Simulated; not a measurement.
# Ce4Sb4Au4, PBEsol: a self-consistent calculation at fixed positions

Program: an electronic-structure code (development build), plane waves with its own PAW datasets. The cell is a crystal's, with a point defect. It was generated, and needn't be a real material.

## Input

Lengths are in Å, energies in eV and positions fractional. Keys for the starting density, mixing and convergence are left out.

```yaml
crystal:
  lattice:
    - [4.640296, 0.01836, 0.01403]
    - [-2.304243, 4.021841, -0.024453]
    - [0.050583, -0.072595, 16.539613]
  atoms:
    - { symbol: Ce, position: [0.981604, 0.009128, 0.992519] }
    - { symbol: Ce, position: [0.982929, 0.032258, 0.514594] }
    - { symbol: Sb, position: [0.312381, 0.650712, 0.113473] }
    - { symbol: Au, position: [0.684833, 0.331129, 0.617216] }
    - { symbol: Sb, position: [0.326809, 0.674308, 0.390222] }
    - { symbol: Sb, position: [0.638107, 0.342298, 0.886095] }
    - { symbol: Au, position: [0.633303, 0.329485, 0.160333] }
    - { symbol: Au, position: [0.317445, 0.655809, 0.671824] }
    - { symbol: Sb, position: [0.651962, 0.312446, 0.335846] }
    - { symbol: Au, position: [0.318713, 0.691579, 0.845365] }
    - { symbol: Ce, position: [0.962155, 0.011902, 0.248006] }
    - { symbol: Ce, position: [0.971168, 0.984419, 0.747114] }
kpoints:
  mp_grid: { grid: [5, 5, 1], shift: [0.0, 0.0, 0.5] }
magnetization:
  spin_polarized: false
scf:
  occupations: { method: fermi_dirac, width: 0.1368 }
  lower_state_search: "off"
hamiltonian:
  pseudopotentials: { kind: paw }
  xc: pbesol
basis:
  ecutwfc: 420
```

## Result

- Free energy: -103606.7433 eV per cell, -8633.8953 eV per atom (its zero depends on the PAW datasets)
- Energy extrapolated to zero smearing: -103605.8474 eV per cell
- Valence electrons: 184
- k-points at the start of the run: 13
- Spin: not polarised

Electrons near each atom are the smooth valence density's integral over a sphere (radii in Å: Ce 1.40, Sb 1.40, Au 1.40). The spheres may overlap, only waves up to 11 Å⁻¹ are summed, and the values aren't ionic charges.

| Atom | Electrons |
|---|---|
| Ce 1 | 9.29 |
| Ce 2 | 9.26 |
| Sb 3 | 13.21 |
| Au 4 | 17.87 |
| Sb 5 | 13.23 |
| Sb 6 | 13.25 |
| Au 7 | 17.98 |
| Au 8 | 17.94 |
| Sb 9 | 13.34 |
| Au 10 | 17.96 |
| Ce 11 | 9.45 |
| Ce 12 | 9.34 |

Long-wave Fourier components of the smooth valence density, as the integral over the cell of the density times exp(-iG·r), in electrons:

| h k l | d, Å | Re | Im |
|---|---|---|---|
| 0 0 1 | 16.539 | 1.15 | 8.34 |
| 0 0 2 | 8.270 | -22.4 | -7.78 |
| 0 0 3 | 5.513 | -0.73 | 5.25 |
| 0 0 4 | 4.135 | -50.1 | 6.51 |
| 1 0 0 | 4.035 | -23.2 | -0.49 |
| 0 1 0 | 4.031 | -21.8 | -2.06 |
| 1 -1 0 | 4.008 | -25.8 | 1.98 |
| 0 1 -1 | 3.924 | 14.5 | 5.29 |
| 1 0 1 | 3.921 | 9.26 | -1.92 |
| 1 0 -1 | 3.920 | -14.9 | -5.37 |
| 0 1 1 | 3.908 | -16.2 | 0.54 |
| 1 -1 1 | 3.904 | -7.81 | -7.47 |
| 1 -1 -1 | 3.886 | 14.0 | 2.30 |
| 0 1 -2 | 3.636 | 16.0 | -8.06 |

This state isn't known to be the ground state. Spin polarisation was switched off, and a magnetic state may lie much lower.
